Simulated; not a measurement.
# Cu4Sn5Sm2, PBE: a self-consistent calculation at fixed positions

Program: an electronic-structure code (development build), plane waves with its own PAW datasets. The cell is disordered. It was generated, and needn't be a real material.

## Input

Lengths are in Å, energies in eV and positions fractional. Keys for the starting density, mixing and convergence are left out.

```yaml
crystal:
  lattice:
    - [6.479859, -0.223082, 0.636436]
    - [0.533093, 6.795207, -0.011493]
    - [-0.503417, -0.767329, 6.300499]
  atoms:
    - { symbol: Cu, position: [0.37054, 0.278818, 0.71879] }
    - { symbol: Sn, position: [0.09841, 0.844277, 0.42523] }
    - { symbol: Cu, position: [0.653419, 0.848226, 0.616271] }
    - { symbol: Sm, position: [0.007923, 0.591556, 0.795095] }
    - { symbol: Sm, position: [0.130262, 0.381856, 0.256414] }
    - { symbol: Sn, position: [0.448578, 0.03096, 0.311954] }
    - { symbol: Sn, position: [0.703661, 0.35547, 0.492725] }
    - { symbol: Sn, position: [0.23252, 0.98641, 0.929214] }
    - { symbol: Sn, position: [0.84723, 0.009542, 0.139717] }
    - { symbol: Cu, position: [0.574828, 0.715077, 0.008605] }
    - { symbol: Cu, position: [0.588265, 0.328019, 0.07926] }
kpoints:
  mp_grid: { grid: [3, 3, 3], shift: [0.0, 0.5, 0.5] }
magnetization:
  spin_polarized: false
scf:
  occupations: { method: fermi_dirac }
  lower_state_search: "off"
hamiltonian:
  pseudopotentials: { kind: paw }
  xc: pbe
basis:
  ecutwfc: 420
```

## Result

- Free energy: -73099.3808 eV per cell, -6645.3983 eV per atom (its zero depends on the PAW datasets)
- Energy extrapolated to zero smearing: -73098.5121 eV per cell
- Valence electrons: 178
- k-points at the start of the run: 14
- Spin: not polarised

Electrons near each atom are the smooth valence density's integral over a sphere (radii in Å: Cu 1.40, Sn 1.40, Sm 1.40). The spheres may overlap, only waves up to 11 Å⁻¹ are summed, and the values aren't ionic charges.

| Atom | Electrons |
|---|---|
| Cu 1 | 18.31 |
| Sn 2 | 12.29 |
| Cu 3 | 18.11 |
| Sm 4 | 13.71 |
| Sm 5 | 13.73 |
| Sn 6 | 12.41 |
| Sn 7 | 12.24 |
| Sn 8 | 12.29 |
| Sn 9 | 12.37 |
| Cu 10 | 18.22 |
| Cu 11 | 18.31 |

Long-wave Fourier components of the smooth valence density, as the integral over the cell of the density times exp(-iG·r), in electrons:

| h k l | d, Å | Re | Im |
|---|---|---|---|
| 0 1 0 | 6.753 | 9.06 | -4.67 |
| 1 0 0 | 6.506 | -27.3 | 7.15 |
| 0 0 1 | 6.312 | 11.0 | -1.99 |
| 0 1 -1 | 4.940 | 7.24 | 9.82 |
| 1 1 0 | 4.799 | -19.7 | 10.2 |
| 1 0 1 | 4.595 | -5.85 | -5.27 |
| 1 -1 0 | 4.580 | 9.27 | -17.7 |
| 1 0 -1 | 4.468 | -16.2 | 5.66 |
| 0 1 1 | 4.340 | -17.9 | -8.68 |
| 1 1 -1 | 3.958 | 16.8 | 11.4 |
| 1 -1 1 | 3.912 | 21.6 | 14.4 |
| 1 1 1 | 3.696 | 7.32 | -35.2 |
| 1 -1 -1 | 3.531 | 4.39 | -10.8 |
| 0 2 0 | 3.376 | -16.8 | 40.8 |

This state isn't known to be the ground state. Spin polarisation was switched off, and a magnetic state may lie much lower.
